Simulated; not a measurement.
# Mn2Ti2O6, RPBE: a self-consistent calculation at fixed positions

Program: an electronic-structure code (development build), plane waves with its own PAW datasets. The cell matches entry 9007384 of the Crystallography Open Database, at 1.007 times its volume per atom.

## Input

Lengths are in Å, energies in eV and positions fractional. Keys for the starting density, mixing and convergence are left out.

```yaml
crystal:
  lattice:
    - [2.57521437, 1.48680467, 4.7728616]
    - [-2.57521437, 1.48680467, 4.7728616]
    - [0.0, -2.97359932, 4.7728616]
  atoms:
    - { symbol: Mn, position: [0.3602, 0.3602, 0.3602] }
    - { symbol: Mn, position: [0.6398, 0.6398, 0.6398] }
    - { symbol: Ti, position: [0.1478, 0.1478, 0.1478] }
    - { symbol: Ti, position: [0.8522, 0.8522, 0.8522] }
    - { symbol: O, position: [0.5626, 0.9518, 0.2134] }
    - { symbol: O, position: [0.2134, 0.5626, 0.9518] }
    - { symbol: O, position: [0.9518, 0.2134, 0.5626] }
    - { symbol: O, position: [0.4374, 0.0482, 0.7866] }
    - { symbol: O, position: [0.7866, 0.4374, 0.0482] }
    - { symbol: O, position: [0.0482, 0.7866, 0.4374] }
kpoints:
  mp_grid: { grid: [4, 4, 4], shift: [0.0, 0.0, 0.0] }
magnetization:
  spin_polarized: false
scf:
  occupations: { method: fermi_dirac }
  lower_state_search: "off"
hamiltonian:
  pseudopotentials: { kind: paw }
  xc: rpbe
basis:
  ecutwfc: 420
```

## Result

- Free energy: -16234.2950 eV per cell, -1623.4295 eV per atom (its zero depends on the PAW datasets)
- Energy extrapolated to zero smearing: -16234.0683 eV per cell
- Valence electrons: 90
- k-points at the start of the run: 14
- Spin: not polarised

Electrons near each atom are the smooth valence density's integral over a sphere (radii in Å: Mn 1.40, Ti 1.40, O 0.95). The spheres may overlap, only waves up to 11 Å⁻¹ are summed, and the values aren't ionic charges.

| Atom | Electrons |
|---|---|
| Mn 1 | 14.23 |
| Mn 2 | 14.23 |
| Ti 3 | 12.05 |
| Ti 4 | 12.05 |
| O 5 | 5.72 |
| O 6 | 5.72 |
| O 7 | 5.72 |
| O 8 | 5.72 |
| O 9 | 5.72 |
| O 10 | 5.72 |

Long-wave Fourier components of the smooth valence density, as its integral over the cell times exp(-iG·r), in electrons:

| h k l | d, Å | Re | Im |
|---|---|---|---|
| 1 1 1 | 4.773 | -0.06 | 0.00 |
| 1 0 0 | 4.259 | -2.13 | 0.00 |
| 0 0 1 | 4.259 | -2.13 | 0.00 |
| 0 1 0 | 4.259 | -2.13 | 0.00 |
| 0 1 1 | 3.786 | -12.3 | 0.00 |
| 1 0 1 | 3.786 | -12.3 | 0.00 |
| 1 1 0 | 3.786 | -12.3 | 0.00 |
| 2 1 1 | 2.792 | -27.7 | 0.00 |
| 1 1 2 | 2.792 | -27.7 | 0.00 |
| 1 2 1 | 2.792 | -27.7 | 0.00 |
| 1 0 -1 | 2.575 | 20.0 | 0.00 |
| 1 -1 0 | 2.575 | 20.0 | 0.00 |
| 0 1 -1 | 2.575 | 20.0 | 0.00 |
| 1 2 2 | 2.410 | 3.53 | 0.00 |

This state isn't known to be the ground state.
